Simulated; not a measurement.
# Te2Fe2Gd2, a composed functional: a self-consistent calculation at fixed positions

Program: an electronic-structure code (development build), plane waves with its own PAW datasets. The cell is a known structure type with other elements put in, at an estimated volume. It was generated, and needn't be a real material.

## Input

Lengths are in Å, energies in eV and positions fractional. Keys for the starting density, mixing and convergence are left out.

```yaml
crystal:
  lattice:
    - [4.13879383, 0.0, 0.0]
    - [0.0, 4.13879383, 0.0]
    - [0.0, 0.0, 8.87232804]
  atoms:
    - { symbol: Te, position: [0.0, 0.5, 0.6287] }
    - { symbol: Te, position: [0.5, 0.0, 0.3713] }
    - { symbol: Fe, position: [0.0, 0.0, 0.0], spin: 4.0 }
    - { symbol: Fe, position: [0.5, 0.5, 0.0], spin: 4.0 }
    - { symbol: Gd, position: [0.0, 0.5, 0.2734], spin: 7.0 }
    - { symbol: Gd, position: [0.5, 0.0, 0.7266], spin: 7.0 }
kpoints:
  mp_grid: { grid: [4, 4, 2], shift: [0, 0, 0] }
magnetization:
  spin_polarized: true
scf:
  occupations: { method: fermi_dirac, width: 0.0477 }
hamiltonian:
  pseudopotentials: { kind: paw }
  xc: { exchange: pbesol, correlation: pbesol, exx: { coeff: 0.168 } }
basis:
  ecutwfc: 420
```

## Result

- Free energy: -41243.7800 eV per cell, -6873.9633 eV per atom (its zero depends on the PAW datasets)
- Energy extrapolated to zero smearing: -41243.7767 eV per cell
- Valence electrons: 100
- k-points at the start of the run: 12
- Spin: collinear
- Total spin moment of the cell: about 20.5 μB

Electrons near each atom are the smooth valence density's integral over a sphere (radii in Å: Te 1.40, Fe 1.40, Gd 1.40). The spheres may overlap, only waves up to 11 Å⁻¹ are summed, and the values aren't ionic charges. The spin moments are the program's own, from other spheres that don't overlap.

| Atom | Electrons | Spin moment, μB |
|---|---|---|
| Te 1 | 14.28 | -0.03 |
| Te 2 | 14.28 | -0.03 |
| Fe 3 | 15.05 | 3.24 |
| Fe 4 | 15.05 | 3.24 |
| Gd 5 | 15.69 | 7.01 |
| Gd 6 | 15.69 | 7.01 |

Long-wave Fourier components of the smooth valence density, as its integral over the cell times exp(-iG·r), in electrons:

| h k l | d, Å | Re | Im |
|---|---|---|---|
| 0 0 1 | 8.872 | 5.15 | 0.00 |
| 0 0 2 | 4.436 | 0.17 | 0.00 |
| 0 1 1 | 3.751 | 0.00 | 8.00 |
| 0 1 -1 | 3.751 | 0.00 | -8.00 |
| 1 0 1 | 3.751 | 0.00 | -8.00 |
| 1 0 -1 | 3.751 | 0.00 | 8.00 |
| 0 1 2 | 3.026 | 0.00 | 12.9 |
| 0 1 -2 | 3.026 | 0.00 | -12.9 |
| 1 0 2 | 3.026 | 0.00 | -12.9 |
| 1 0 -2 | 3.026 | 0.00 | 12.9 |
| 0 0 3 | 2.957 | 45.6 | 0.00 |
| 1 1 0 | 2.927 | -16.4 | 0.00 |
| 1 -1 0 | 2.927 | -16.4 | 0.00 |
| 1 1 1 | 2.779 | 36.5 | 0.00 |

This state isn't known to be the ground state.
